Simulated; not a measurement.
# Ag2Al2Ni, a composed functional: a self-consistent calculation at fixed positions

Program: an electronic-structure code (development build), plane waves with its own PAW datasets. The cell is a known structure type with other elements put in, at an estimated volume. It was generated, and needn't be a real material.

## Input

Lengths are in Å, energies in eV and positions fractional. Keys for the starting density, mixing and convergence are left out.

```yaml
crystal:
  lattice:
    - [3.085635, 0.0, 0.0]
    - [-1.542817, 2.672241, 0.0]
    - [-1.542817, 0.890747, 8.501051]
  atoms:
    - { symbol: Ag, position: [0.2137, 0.7863, 0.6411] }
    - { symbol: Ag, position: [0.7863, 0.2137, 0.3589] }
    - { symbol: Al, position: [0.3762, 0.6238, 0.1286] }
    - { symbol: Al, position: [0.6238, 0.3762, 0.8714] }
    - { symbol: Ni, position: [0.0, 0.0, 0.0] }
kpoints:
  mp_grid: { grid: [7, 7, 2], shift: [0.0, 0.0, 0.5] }
magnetization:
  spin_polarized: false
scf:
  occupations: { method: methfessel_paxton, width: 0.0624 }
  lower_state_search: "off"
hamiltonian:
  pseudopotentials: { kind: paw }
  xc: { exchange: { pbe: 0.14, rpw86: 0.86 }, correlation: pbe }
basis:
  ecutwfc: 420
```

## Result

- Free energy: -22214.2632 eV per cell, -4442.8526 eV per atom (its zero depends on the PAW datasets)
- Energy extrapolated to zero smearing: -22214.2631 eV per cell
- Valence electrons: 62
- k-points at the start of the run: 28
- Spin: not polarised

Electrons near each atom are the smooth valence density's integral over a sphere (radii in Å: Ag 1.40, Al 1.40, Ni 1.38). The spheres may overlap, only waves up to 11 Å⁻¹ are summed, and the values aren't ionic charges.

| Atom | Electrons |
|---|---|
| Ag 1 | 18.10 |
| Ag 2 | 18.10 |
| Al 3 | 3.23 |
| Al 4 | 3.23 |
| Ni 5 | 18.93 |

Long-wave Fourier components of the smooth valence density, as its integral over the cell times exp(-iG·r), in electrons:

| h k l | d, Å | Re | Im |
|---|---|---|---|
| 0 0 1 | 8.501 | -1.93 | 0.00 |
| 0 0 2 | 4.250 | 9.36 | 0.00 |
| 0 0 3 | 2.834 | 34.2 | 0.00 |
| 0 1 0 | 2.658 | 17.6 | 0.00 |
| 1 -1 -1 | 2.658 | 17.6 | 0.00 |
| 1 0 0 | 2.658 | 17.6 | 0.00 |
| 0 1 1 | 2.615 | -7.50 | 0.00 |
| 1 0 -1 | 2.615 | -7.50 | 0.00 |
| 1 -1 0 | 2.615 | -7.49 | 0.00 |
| 0 1 -1 | 2.465 | 25.1 | 0.00 |
| 1 -1 -2 | 2.465 | 25.1 | 0.00 |
| 1 0 1 | 2.465 | 25.1 | 0.00 |
| 0 1 2 | 2.367 | 30.5 | 0.00 |
| 1 0 -2 | 2.367 | 30.5 | 0.00 |

This state isn't known to be the ground state.
